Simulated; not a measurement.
# Bi2Cm2, PBE: a self-consistent calculation at fixed positions

Program: an electronic-structure code (development build), plane waves with its own PAW datasets. The cell matches entry 1527406 of the Crystallography Open Database, at 0.965 times its volume per atom.

## Input

Lengths are in Å, energies in eV and positions fractional. Keys for the starting density, mixing and convergence are left out.

```yaml
crystal:
  lattice:
    - [3.12702419, 3.12702419, 6.25404838]
    - [6.25404838, 3.12702419, 3.12702419]
    - [3.12702419, 6.25404838, 3.12702419]
  atoms:
    - { symbol: Bi, position: [0.0, 0.0, 0.0] }
    - { symbol: Bi, position: [0.5, 0.5, 0.5] }
    - { symbol: Cm, position: [0.25, 0.25, 0.25] }
    - { symbol: Cm, position: [0.75, 0.75, 0.75] }
kpoints:
  mp_grid: { grid: [5, 5, 5], shift: [0.5, 0.5, 0.5] }
magnetization:
  spin_polarized: true
scf:
  occupations: { method: fermi_dirac, width: 0.0415 }
hamiltonian:
  pseudopotentials: { kind: paw }
  xc: pbe
basis:
  ecutwfc: 420
```

## Result

- Free energy: -57184.4035 eV per cell, -14296.1009 eV per atom (its zero depends on the PAW datasets)
- Energy extrapolated to zero smearing: -57184.4001 eV per cell
- Valence electrons: 66
- k-points at the start of the run: 19
- Spin: collinear
- Total spin moment of the cell: about 13.9 μB

Electrons near each atom are the smooth valence density's integral over a sphere (radii in Å: Bi 1.40, Cm 1.40). The spheres may overlap, only waves up to 11 Å⁻¹ are summed, and the values aren't ionic charges. The spin moments are the program's own, from other spheres that don't overlap.

| Atom | Electrons | Spin moment, μB |
|---|---|---|
| Bi 1 | 13.13 | -0.06 |
| Bi 2 | 13.13 | -0.06 |
| Cm 3 | 15.37 | 6.76 |
| Cm 4 | 15.37 | 6.76 |

Long-wave Fourier components of the smooth valence density, as its integral over the cell times exp(-iG·r), in electrons:

| h k l | d, Å | Re | Im |
|---|---|---|---|
| 2 2 2 | 3.611 | -3.53 | 0.00 |
| 0 1 1 | 3.611 | -3.52 | 0.00 |
| 1 0 1 | 3.611 | -3.52 | 0.00 |
| 1 1 0 | 3.611 | -3.52 | 0.00 |
| 1 1 2 | 3.127 | 36.4 | 0.00 |
| 1 2 1 | 3.127 | 36.4 | 0.00 |
| 2 1 1 | 3.127 | 36.4 | 0.00 |
| 2 3 3 | 2.211 | 23.3 | 0.00 |
| 3 2 3 | 2.211 | 23.3 | 0.00 |
| 3 3 2 | 2.211 | 23.3 | 0.00 |
| 0 1 -1 | 2.211 | 23.3 | 0.00 |
| 1 0 -1 | 2.211 | 23.3 | 0.00 |
| 1 -1 0 | 2.211 | 23.3 | 0.00 |
| 3 1 2 | 1.886 | -2.25 | 0.00 |

This state isn't known to be the ground state. An open f shell has many self-consistent states, and a run often ends in a higher one.
